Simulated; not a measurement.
# BSc4, PBE: a self-consistent calculation at fixed positions

Program: an electronic-structure code (development build), plane waves with its own PAW datasets. The cell is a known structure type with other elements put in, then strained and with its atoms displaced. It was generated, and needn't be a real material.

## Input

Lengths are in Å, energies in eV and positions fractional. Keys for the starting density, mixing and convergence are left out.

```yaml
crystal:
  lattice:
    - [4.605506, -0.001649, 0.001859]
    - [-0.001649, 4.608588, 0.001761]
    - [0.001859, 0.001761, 4.604741]
  atoms:
    - { symbol: B, position: [0.014249, 0.991105, 0.010667] }
    - { symbol: Sc, position: [0.258766, 0.252212, 0.237202] }
    - { symbol: Sc, position: [0.751931, 0.745243, 0.26817] }
    - { symbol: Sc, position: [0.234287, 0.765821, 0.740761] }
    - { symbol: Sc, position: [0.755265, 0.249062, 0.745627] }
kpoints:
  mp_grid: { grid: [4, 4, 4], shift: [0.5, 0.0, 0.5] }
magnetization:
  spin_polarized: false
scf:
  occupations: { method: fermi_dirac }
  lower_state_search: "off"
hamiltonian:
  pseudopotentials: { kind: paw }
  xc: pbe
basis:
  ecutwfc: 420
```

## Result

- Free energy: -8696.1668 eV per cell, -1739.2334 eV per atom (its zero depends on the PAW datasets)
- Energy extrapolated to zero smearing: -8696.0772 eV per cell
- Valence electrons: 47
- k-points at the start of the run: 32
- Spin: not polarised

Electrons near each atom are the smooth valence density's integral over a sphere (radii in Å: B 1.15, Sc 1.40). The spheres may overlap, only waves up to 11 Å⁻¹ are summed, and the values aren't ionic charges.

| Atom | Electrons |
|---|---|
| B 1 | 3.39 |
| Sc 2 | 9.84 |
| Sc 3 | 9.77 |
| Sc 4 | 9.89 |
| Sc 5 | 9.72 |

Long-wave Fourier components of the smooth valence density, as its integral over the cell times exp(-iG·r), in electrons:

| h k l | d, Å | Re | Im |
|---|---|---|---|
| 0 1 0 | 4.609 | 2.91 | 0.09 |
| 1 0 0 | 4.606 | 3.14 | -0.19 |
| 0 0 1 | 4.605 | 1.35 | -0.07 |
| 1 -1 0 | 3.259 | 1.93 | -1.89 |
| 0 1 1 | 3.259 | 1.77 | -0.52 |
| 1 0 1 | 3.258 | 1.68 | -0.21 |
| 1 1 0 | 3.256 | 1.79 | 0.08 |
| 0 1 -1 | 3.256 | 1.79 | -2.28 |
| 1 0 -1 | 3.255 | 1.75 | -2.32 |
| 1 1 1 | 2.660 | 1.54 | 22.5 |
| 1 -1 1 | 2.660 | 2.09 | -22.7 |
| 1 -1 -1 | 2.660 | 1.27 | 22.4 |
| 1 1 -1 | 2.657 | 0.64 | -22.5 |
| 0 2 0 | 2.304 | -18.6 | 0.84 |

This state isn't known to be the ground state.
